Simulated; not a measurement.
# CFH3, a composed functional: a self-consistent calculation at fixed positions

Program: an electronic-structure code (development build), plane waves with its own PAW datasets. The system is an isolated atom, molecule or cluster in a periodic box.

## Input

Lengths are in Å, energies in eV and positions fractional. Keys for the starting density, mixing and convergence are left out.

```yaml
crystal:
  lattice:
    - [12.122574, 0.0, 0.0]
    - [0.0, 11.724888, 0.0]
    - [0.0, 0.0, 11.792923]
  atoms:
    - { symbol: C, position: [0.519252865, 0.487982262, 0.493086254] }
    - { symbol: F, position: [0.422034056, 0.508045088, 0.442591832] }
    - { symbol: H, position: [0.502700856, 0.436348655, 0.566168714] }
    - { symbol: H, position: [0.577965944, 0.440037731, 0.433831286] }
    - { symbol: H, position: [0.56182459, 0.563651345, 0.519028446] }
kpoints:
  mp_grid: { grid: [1, 1, 1], shift: [0.0, 0.0, 0.0] }
magnetization:
  spin_polarized: false
scf:
  occupations: { method: gaussian, width: 0.0455 }
  lower_state_search: "off"
hamiltonian:
  pseudopotentials: { kind: paw }
  xc: { exchange: r2scan, correlation: pbesol }
basis:
  ecutwfc: 500
```

## Result

- Free energy: -1112.1806 eV per cell, -222.4361 eV per atom (its zero depends on the PAW datasets)
- Energy extrapolated to zero smearing: -1112.1806 eV per cell
- Valence electrons: 14
- k-points at the start of the run: 1
- Spin: not polarised

Electrons near each atom are the smooth valence density's integral over a sphere (radii in Å: C 1.06, F 0.96, H 0.66). The spheres may overlap, only waves up to 11 Å⁻¹ are summed, and the values aren't ionic charges.

| Atom | Electrons |
|---|---|
| C 1 | 4.96 |
| F 2 | 6.91 |
| H 3 | 0.92 |
| H 4 | 0.83 |
| H 5 | 0.92 |

Long-wave Fourier components of the smooth valence density, as its integral over the cell times exp(-iG·r), in electrons:

| h k l | d, Å | Re | Im |
|---|---|---|---|
| 1 0 0 | 12.123 | -12.6 | -2.06 |
| 0 0 1 | 11.793 | -13.0 | -2.55 |
| 0 1 0 | 11.725 | -13.4 | -0.28 |
| 1 0 1 | 8.453 | 10.7 | 4.04 |
| 1 0 -1 | 8.453 | 12.8 | -0.32 |
| 1 1 0 | 8.428 | 12.3 | 2.38 |
| 1 -1 0 | 8.428 | 11.9 | 1.80 |
| 0 1 1 | 8.315 | 12.6 | 2.74 |
| 0 1 -1 | 8.315 | 12.4 | -2.27 |
| 1 1 1 | 6.857 | -10.5 | -4.40 |
| 1 1 -1 | 6.857 | -12.4 | 0.13 |
| 1 -1 1 | 6.857 | -9.96 | -3.65 |
| 1 -1 -1 | 6.857 | -12.1 | 0.38 |
| 2 0 0 | 6.061 | 9.00 | 3.36 |

This state isn't known to be the ground state.
